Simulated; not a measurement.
# Ru2PrGe2, a composed functional +U: a self-consistent calculation at fixed positions

Program: an electronic-structure code (development build), plane waves with its own PAW datasets. The cell is a slab in vacuum. It was generated, and needn't be a real material.

## Input

Lengths are in Å, energies in eV and positions fractional. Keys for the starting density, mixing and convergence are left out.

```yaml
crystal:
  lattice:
    - [4.379702, 0.0, 0.0]
    - [2.977503, 5.490919, 0.0]
    - [0.0, 0.0, 19.98245293]
  symmetry: { detect: false, time_reversal: true }
  atoms:
    - { symbol: Ru, position: [0.206872, 0.56905, 0.44905557] }
    - { symbol: Ru, position: [0.617109, 0.709493, 0.55064508] }
    - { symbol: Pr, position: [0.904103, 0.142087, 0.49815899] }
    - { symbol: Ge, position: [0.219714, 0.493052, 0.5746268] }
    - { symbol: Ge, position: [0.616717, 0.792169, 0.4253732] }
kpoints:
  mp_grid: { grid: [5, 4, 1], shift: [0.0, 0.0, 0.0] }
magnetization:
  spin_polarized: false
scf:
  occupations: { method: fermi_dirac, width: 0.0518 }
hamiltonian:
  pseudopotentials: { kind: paw }
  xc: { exchange: r2scan, correlation: pbe }
  hubbard:
    projectors: all-electron-ortho-atomic
    sites:
      - { species: Pr, l: f, u_eff: 6.82 }
      - { species: Ru, l: d, u_eff: 3.06 }
efield:
  axis: 3
  dipole_correction: true
basis:
  ecutwfc: 500
```

## Result

- Free energy: -27321.1816 eV per cell, -5464.2363 eV per atom (its zero depends on the PAW datasets)
- Energy extrapolated to zero smearing: -27321.1692 eV per cell
- Valence electrons: 73
- k-points at the start of the run: 11
- Spin: not polarised

Electrons near each atom are the smooth valence density's integral over a sphere (radii in Å: Ru 1.40, Pr 1.40, Ge 1.40). The spheres may overlap, only waves up to 11 Å⁻¹ are summed, and the values aren't ionic charges.

| Atom | Electrons |
|---|---|
| Ru 1 | 15.10 |
| Ru 2 | 15.07 |
| Pr 3 | 10.20 |
| Ge 4 | 12.96 |
| Ge 5 | 12.98 |

Eigenvalues of the Hubbard occupation matrices (for one spin):

- Ru 1 4d: 0.53 0.74 0.78 0.84 0.90
- Ru 2 4d: 0.49 0.75 0.78 0.84 0.90
- Pr 3 4f: 0.00 0.00 0.01 0.01 0.01 0.01 0.99

Long-wave Fourier components of the smooth valence density, as its integral over the cell times exp(-iG·r), in electrons:

| h k l | d, Å | Re | Im |
|---|---|---|---|
| 0 0 1 | 19.983 | -67.4 | -0.17 |
| 0 0 2 | 9.991 | 52.1 | 0.32 |
| 0 0 3 | 6.661 | -31.3 | -0.41 |
| 0 1 0 | 5.491 | -18.9 | 22.9 |
| 0 1 1 | 5.295 | 20.3 | -24.8 |
| 0 1 -1 | 5.295 | 13.8 | -16.3 |
| 0 0 4 | 4.996 | 9.77 | 0.46 |
| 0 1 2 | 4.812 | -17.2 | 21.4 |
| 0 1 -2 | 4.812 | -6.49 | 7.06 |
| 1 1 0 | 4.244 | -8.38 | 3.91 |
| 0 1 3 | 4.237 | 10.3 | -13.2 |
| 0 1 -3 | 4.237 | -1.10 | 2.38 |
| 1 1 1 | 4.151 | 6.24 | -2.65 |
| 1 1 -1 | 4.151 | 7.49 | -3.94 |

This state isn't known to be the ground state.
